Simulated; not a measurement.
# SmBa2SbO6, PBE +U: a self-consistent calculation at fixed positions

Program: an electronic-structure code (development build), plane waves with its own PAW datasets. The cell is strained, with displaced atoms. It was generated, and needn't be a real material.

## Input

Lengths are in Å, energies in eV and positions fractional. Keys for the starting density, mixing and convergence are left out.

```yaml
crystal:
  lattice:
    - [-0.072615, 4.235361, 4.273395]
    - [4.417171, -0.05027, 4.25105]
    - [4.355012, 4.150856, 0.011889]
  atoms:
    - { symbol: Sm, position: [0.503224, 0.490249, 0.502779], spin: 5.0 }
    - { symbol: Ba, position: [0.254444, 0.247791, 0.248801] }
    - { symbol: Ba, position: [0.745386, 0.751702, 0.749403] }
    - { symbol: Sb, position: [0.006649, 0.996458, 0.998378] }
    - { symbol: O, position: [0.772627, 0.232562, 0.232679] }
    - { symbol: O, position: [0.233058, 0.764058, 0.241074] }
    - { symbol: O, position: [0.23393, 0.758854, 0.769464] }
    - { symbol: O, position: [0.761423, 0.239322, 0.768056] }
    - { symbol: O, position: [0.232276, 0.235008, 0.767853] }
    - { symbol: O, position: [0.770018, 0.765917, 0.230641] }
kpoints:
  mp_grid: { grid: [4, 4, 4], shift: [0.5, 0.5, 0.5] }
magnetization:
  spin_polarized: true
scf:
  occupations: { method: fermi_dirac }
hamiltonian:
  pseudopotentials: { kind: paw }
  xc: pbe
  hubbard:
    projectors: all-electron-ortho-atomic
    sites: [{ species: Sm, l: f, u_eff: 4.22 }]
total_charge: -2
basis:
  ecutwfc: 420
```

## Result

- Free energy: -30015.7521 eV per cell, -3001.5752 eV per atom (its zero depends on the PAW datasets)
- Energy extrapolated to zero smearing: -30015.7037 eV per cell
- Valence electrons: 89
- k-points at the start of the run: 32
- Spin: collinear
- Total spin moment of the cell: about 6.0 μB

Electrons near each atom are the smooth valence density's integral over a sphere (radii in Å: Sm 1.40, Ba 1.40, Sb 1.40, O 0.95). The spheres may overlap, only waves up to 11 Å⁻¹ are summed, and the values aren't ionic charges. The spin moments are the program's own, from other spheres that don't overlap.

| Atom | Electrons | Spin moment, μB |
|---|---|---|
| Sm 1 | 14.33 | 5.49 |
| Ba 2 | 7.47 | 0.01 |
| Ba 3 | 7.47 | 0.01 |
| Sb 4 | 14.04 | 0.02 |
| O 5 | 5.71 | 0.00 |
| O 6 | 5.76 | 0.00 |
| O 7 | 5.70 | 0.00 |
| O 8 | 5.75 | 0.00 |
| O 9 | 5.76 | 0.00 |
| O 10 | 5.74 | 0.00 |

Eigenvalues of the Hubbard occupation matrices (spin up; spin down):

- Sm 1 4f: 0.01 0.95 0.95 0.98 0.99 0.99 0.99; 0.00 0.00 0.00 0.01 0.01 0.01 0.01

Long-wave Fourier components of the smooth valence density, as its integral over the cell times exp(-iG·r), in electrons:

| h k l | d, Å | Re | Im |
|---|---|---|---|
| 1 0 0 | 5.029 | 2.56 | -0.24 |
| 0 1 0 | 4.994 | 2.32 | -0.49 |
| 1 1 1 | 4.919 | 2.48 | -0.42 |
| 0 0 1 | 4.900 | 2.82 | 0.30 |
| 0 1 1 | 4.421 | 22.3 | 0.18 |
| 1 1 0 | 4.256 | 22.3 | 0.48 |
| 1 0 1 | 4.217 | 22.2 | -1.04 |
| 1 -1 0 | 3.100 | 16.4 | -1.20 |
| 1 0 -1 | 3.070 | 16.4 | 0.13 |
| 1 2 1 | 3.063 | 16.1 | 0.49 |
| 2 1 1 | 3.008 | 15.7 | -0.40 |
| 1 1 2 | 3.005 | 15.7 | 0.68 |
| 0 1 -1 | 2.983 | 15.5 | 0.99 |
| 1 -1 -1 | 2.672 | -0.55 | 0.05 |

This state isn't known to be the ground state. An open f shell has many self-consistent states, and a run often ends in a higher one.
